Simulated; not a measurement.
# Bi2Cl4Cu2S2, a composed functional: a self-consistent calculation at fixed positions

Program: an electronic-structure code (development build), plane waves with its own PAW datasets. The cell is a slab in vacuum. It was generated, and needn't be a real material.

## Input

Lengths are in Å, energies in eV and positions fractional. Keys for the starting density, mixing and convergence are left out.

```yaml
crystal:
  lattice:
    - [6.857883, 0.0, 0.0]
    - [-1.205461, -3.886189, 0.0]
    - [0.0, 0.0, 24.20312109]
  atoms:
    - { symbol: Bi, position: [0.404752, 0.704891, 0.53460913] }
    - { symbol: Bi, position: [0.594558, 0.298007, 0.35131301] }
    - { symbol: Cl, position: [0.294712, 0.65659, 0.42117977] }
    - { symbol: Cl, position: [0.70785, 0.357613, 0.60496447] }
    - { symbol: Cl, position: [0.710198, 0.348368, 0.46680652] }
    - { symbol: Cl, position: [0.297627, 0.652458, 0.64880563] }
    - { symbol: Cu, position: [0.003939, 0.996192, 0.442534] }
    - { symbol: Cu, position: [0.995604, 0.001519, 0.6277528] }
    - { symbol: S, position: [0.127501, 0.061878, 0.53544305] }
    - { symbol: S, position: [0.875293, 0.937791, 0.35119438] }
kpoints:
  mp_grid: { grid: [3, 5, 1], shift: [0.5, 0.5, 0.0] }
magnetization:
  spin_polarized: false
scf:
  occupations: { method: fermi_dirac, width: 0.0289 }
  lower_state_search: "off"
hamiltonian:
  pseudopotentials: { kind: paw }
  xc: { exchange: { rpbe: 0.88, rpw86: 0.12 }, correlation: vwn5 }
efield:
  axis: 3
  dipole_correction: true
basis:
  ecutwfc: 420
```

## Result

- Free energy: -44635.2586 eV per cell, -4463.5259 eV per atom (its zero depends on the PAW datasets)
- Energy extrapolated to zero smearing: -44635.2494 eV per cell
- Valence electrons: 108
- k-points at the start of the run: 8
- Spin: not polarised

Electrons near each atom are the smooth valence density's integral over a sphere (radii in Å: Bi 1.40, Cl 1.28, Cu 1.40, S 1.32). The spheres may overlap, only waves up to 11 Å⁻¹ are summed, and the values aren't ionic charges.

| Atom | Electrons |
|---|---|
| Bi 1 | 12.52 |
| Bi 2 | 12.57 |
| Cl 3 | 6.22 |
| Cl 4 | 6.16 |
| Cl 5 | 6.19 |
| Cl 6 | 6.14 |
| Cu 7 | 18.22 |
| Cu 8 | 17.95 |
| S 9 | 5.35 |
| S 10 | 5.24 |

Long-wave Fourier components of the smooth valence density, as its integral over the cell times exp(-iG·r), in electrons:

| h k l | d, Å | Re | Im |
|---|---|---|---|
| 0 0 1 | 24.203 | -85.8 | -0.09 |
| 0 0 2 | 12.102 | 35.0 | -0.31 |
| 0 0 3 | 8.068 | 10.7 | -0.85 |
| 1 0 0 | 6.550 | 15.2 | 0.10 |
| 1 0 1 | 6.323 | -3.05 | 11.3 |
| 1 0 -1 | 6.323 | -22.7 | -6.60 |
| 0 0 4 | 6.051 | -27.1 | 6.13 |
| 1 0 2 | 5.760 | -4.41 | -15.5 |
| 1 0 -2 | 5.760 | 17.1 | 0.69 |
| 1 0 3 | 5.085 | 5.82 | 5.75 |
| 1 0 -3 | 5.085 | -0.22 | 15.2 |
| 0 0 5 | 4.841 | 15.5 | -14.3 |
| 1 0 4 | 4.445 | -6.56 | 14.1 |
| 1 0 -4 | 4.445 | -15.7 | -31.2 |

This state isn't known to be the ground state.
